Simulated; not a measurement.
# Ta4Te4Se4Ga, PBE: a self-consistent calculation at fixed positions

Program: an electronic-structure code (development build), plane waves with its own PAW datasets. The cell is a slab in vacuum. It was generated, and needn't be a real material.

## Input

Lengths are in Å, energies in eV and positions fractional. Keys for the starting density, mixing and convergence are left out.

```yaml
crystal:
  lattice:
    - [7.507014, 0.0, 0.0]
    - [0.34461, 7.516801, 0.0]
    - [0.0, 0.0, 18.17463709]
  atoms:
    - { symbol: Ta, position: [0.952239, 0.278626, 0.55398024] }
    - { symbol: Ta, position: [0.726615, 0.048832, 0.43532814] }
    - { symbol: Ta, position: [0.558376, 0.283272, 0.56373395] }
    - { symbol: Ta, position: [0.752767, 0.453498, 0.43301754] }
    - { symbol: Te, position: [0.975444, 0.759675, 0.41260935] }
    - { symbol: Te, position: [0.244551, 0.020051, 0.58739065] }
    - { symbol: Te, position: [0.527671, 0.748225, 0.41738291] }
    - { symbol: Te, position: [0.239473, 0.476336, 0.58385972] }
    - { symbol: Se, position: [0.475228, 0.242273, 0.41375536] }
    - { symbol: Se, position: [0.755272, 0.543103, 0.58035109] }
    - { symbol: Se, position: [0.009839, 0.250823, 0.4154885] }
    - { symbol: Se, position: [0.751763, 0.979244, 0.58091146] }
    - { symbol: Ga, position: [0.247687, 0.746292, 0.48825712] }
kpoints:
  mp_grid: { grid: [3, 3, 1], shift: [0.5, 0.0, 0.0] }
magnetization:
  spin_polarized: false
scf:
  occupations: { method: fermi_dirac }
hamiltonian:
  pseudopotentials: { kind: paw }
  xc: pbe
basis:
  ecutwfc: 420
```

## Result

- Free energy: -93311.1884 eV per cell, -7177.7837 eV per atom (its zero depends on the PAW datasets)
- Energy extrapolated to zero smearing: -93311.0583 eV per cell
- Valence electrons: 193
- k-points at the start of the run: 5
- Spin: not polarised

Electrons near each atom are the smooth valence density's integral over a sphere (radii in Å: Ta 1.40, Te 1.40, Se 1.40, Ga 1.40). The spheres may overlap, only waves up to 11 Å⁻¹ are summed, and the values aren't ionic charges.

| Atom | Electrons |
|---|---|
| Ta 1 | 11.21 |
| Ta 2 | 11.19 |
| Ta 3 | 11.08 |
| Ta 4 | 11.21 |
| Te 5 | 14.25 |
| Te 6 | 14.09 |
| Te 7 | 14.31 |
| Te 8 | 14.23 |
| Se 9 | 15.16 |
| Se 10 | 15.18 |
| Se 11 | 15.21 |
| Se 12 | 14.97 |
| Ga 13 | 12.17 |

Long-wave Fourier components of the smooth valence density, as its integral over the cell times exp(-iG·r), in electrons:

| h k l | d, Å | Re | Im |
|---|---|---|---|
| 0 0 1 | 18.175 | -169 | -2.66 |
| 0 0 2 | 9.087 | 105 | 4.08 |
| 0 1 0 | 7.517 | -2.83 | -15.8 |
| 1 0 0 | 7.499 | 1.31 | 20.3 |
| 0 1 1 | 6.946 | 7.59 | 12.2 |
| 0 1 -1 | 6.946 | -1.84 | 15.1 |
| 1 0 1 | 6.932 | 5.21 | -17.1 |
| 1 0 -1 | 6.932 | -7.54 | -18.6 |
| 0 0 3 | 6.058 | -26.4 | -3.71 |
| 0 1 2 | 5.792 | -11.1 | -4.77 |
| 0 1 -2 | 5.792 | 5.29 | -10.4 |
| 1 0 2 | 5.784 | -9.05 | 9.42 |
| 1 0 -2 | 5.784 | 10.7 | 12.5 |
| 1 1 0 | 5.435 | 5.48 | -0.86 |

This state isn't known to be the ground state.
